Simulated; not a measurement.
# ZrK2B2O6, a composed functional: a self-consistent calculation at fixed positions

Program: an electronic-structure code (development build), plane waves with its own PAW datasets. The cell matches entry 4331426 of the Crystallography Open Database, at 0.971 times its volume per atom.

## Input

Lengths are in Å, energies in eV and positions fractional. Keys for the starting density, mixing and convergence are left out.

```yaml
crystal:
  lattice:
    - [2.6153, 4.52983, 0.0]
    - [-2.6153, 4.52983, 0.0]
    - [0.0, -3.019887, 5.781412]
  atoms:
    - { symbol: Zr, position: [0.0, 0.0, 0.0] }
    - { symbol: K, position: [0.20963, 0.20963, 0.62889] }
    - { symbol: K, position: [0.79037, 0.79037, 0.37111] }
    - { symbol: B, position: [0.4033, 0.4034, 0.21] }
    - { symbol: B, position: [0.5967, 0.5966, 0.79] }
    - { symbol: O, position: [0.25359, 0.25359, 0.21267] }
    - { symbol: O, position: [0.70549, 0.25359, 0.21267] }
    - { symbol: O, position: [0.25359, 0.70549, 0.21267] }
    - { symbol: O, position: [0.29451, 0.74641, 0.78733] }
    - { symbol: O, position: [0.74641, 0.74641, 0.78733] }
    - { symbol: O, position: [0.74641, 0.29451, 0.78733] }
kpoints:
  mp_grid: { grid: [4, 4, 3], shift: [0.5, 0.5, 0.5] }
magnetization:
  spin_polarized: false
scf:
  occupations: { method: fermi_dirac }
  lower_state_search: "off"
hamiltonian:
  pseudopotentials: { kind: paw }
  xc: { exchange: r2scan, correlation: pbe }
basis:
  ecutwfc: 500
```

## Result

- Free energy: -11020.4326 eV per cell, -1001.8575 eV per atom (its zero depends on the PAW datasets)
- Energy extrapolated to zero smearing: -11020.4326 eV per cell
- Valence electrons: 72
- k-points at the start of the run: 24
- Spin: not polarised

Electrons near each atom are the smooth valence density's integral over a sphere (radii in Å: Zr 1.40, K 1.40, B 1.15, O 0.95). The spheres may overlap, only waves up to 11 Å⁻¹ are summed, and the values aren't ionic charges.

| Atom | Electrons |
|---|---|
| Zr 1 | 10.41 |
| K 2 | 7.89 |
| K 3 | 7.89 |
| B 4 | 5.47 |
| B 5 | 5.47 |
| O 6 | 5.97 |
| O 7 | 5.97 |
| O 8 | 5.97 |
| O 9 | 5.97 |
| O 10 | 5.97 |
| O 11 | 5.97 |

Long-wave Fourier components of the smooth valence density, as its integral over the cell times exp(-iG·r), in electrons:

| h k l | d, Å | Re | Im |
|---|---|---|---|
| 0 0 1 | 5.781 | 8.20 | 0.00 |
| 0 1 0 | 4.383 | 4.97 | 0.00 |
| 1 1 -1 | 4.383 | 4.97 | 0.00 |
| 1 0 0 | 4.383 | 4.97 | 0.00 |
| 0 1 -1 | 4.015 | 7.57 | 0.00 |
| 1 0 -1 | 4.015 | 7.57 | 0.00 |
| 1 1 0 | 4.015 | 7.57 | 0.00 |
| 0 1 1 | 3.132 | -0.41 | 0.00 |
| 1 0 1 | 3.132 | -0.42 | 0.00 |
| 1 1 -2 | 3.132 | -0.41 | 0.00 |
| 0 0 2 | 2.891 | -20.9 | 0.00 |
| 0 1 -2 | 2.754 | 22.7 | 0.00 |
| 1 0 -2 | 2.754 | 22.7 | 0.00 |
| 1 1 1 | 2.754 | 22.7 | 0.00 |

This state isn't known to be the ground state.
